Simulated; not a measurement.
# OBa, a composed functional: a self-consistent calculation at fixed positions

Program: an electronic-structure code (development build), plane waves with its own PAW datasets. The system is an isolated atom, molecule or cluster in a periodic box.

## Input

Lengths are in Å, energies in eV and positions fractional. Keys for the starting density, mixing and convergence are left out.

```yaml
crystal:
  lattice:
    - [10.179183, 0.0, 0.0]
    - [0.0, 11.431852, 0.0]
    - [0.0, 0.0, 10.045398]
  atoms:
    - { symbol: O, position: [0.989258, 0.691666, 0.004999] }
    - { symbol: Ba, position: [0.153307, 0.882642, 0.967583] }
kpoints:
  mp_grid: { grid: [1, 1, 1], shift: [0.0, 0.0, 0.0] }
magnetization:
  spin_polarized: false
scf:
  occupations: { method: fermi_dirac }
  lower_state_search: "off"
hamiltonian:
  pseudopotentials: { kind: paw }
  xc: { exchange: rpw86, correlation: pbe }
basis:
  ecutwfc: 420
```

## Result

- Free energy: -6575.1043 eV per cell, -3287.5521 eV per atom (its zero depends on the PAW datasets)
- Energy extrapolated to zero smearing: -6575.0240 eV per cell
- Valence electrons: 16
- k-points at the start of the run: 1
- Spin: not polarised

Electrons near each atom are the smooth valence density's integral over a sphere (radii in Å: O 0.95, Ba 1.40). The spheres may overlap, only waves up to 11 Å⁻¹ are summed, and the values aren't ionic charges.

| Atom | Electrons |
|---|---|
| O 1 | 5.30 |
| Ba 2 | 7.28 |

Long-wave Fourier components of the smooth valence density, as its integral over the cell times exp(-iG·r), in electrons:

| h k l | d, Å | Re | Im |
|---|---|---|---|
| 0 1 0 | 11.432 | 3.91 | 11.8 |
| 1 0 0 | 10.179 | 11.3 | -6.39 |
| 0 0 1 | 10.045 | 14.7 | 1.49 |
| 1 1 0 | 7.602 | 4.69 | 4.06 |
| 1 -1 0 | 7.602 | -2.86 | -13.8 |
| 0 1 1 | 7.546 | 2.50 | 12.2 |
| 0 1 -1 | 7.546 | 4.18 | 9.71 |
| 1 0 1 | 7.150 | 11.8 | -5.03 |
| 1 0 -1 | 7.150 | 9.18 | -6.35 |
| 1 1 1 | 6.062 | 4.62 | 5.42 |
| 1 1 -1 | 6.062 | 3.54 | 2.57 |
| 1 -1 1 | 6.062 | -1.42 | -12.8 |
| 1 -1 -1 | 6.062 | -3.93 | -12.6 |
| 0 2 0 | 5.716 | -3.80 | 2.71 |

This state isn't known to be the ground state.
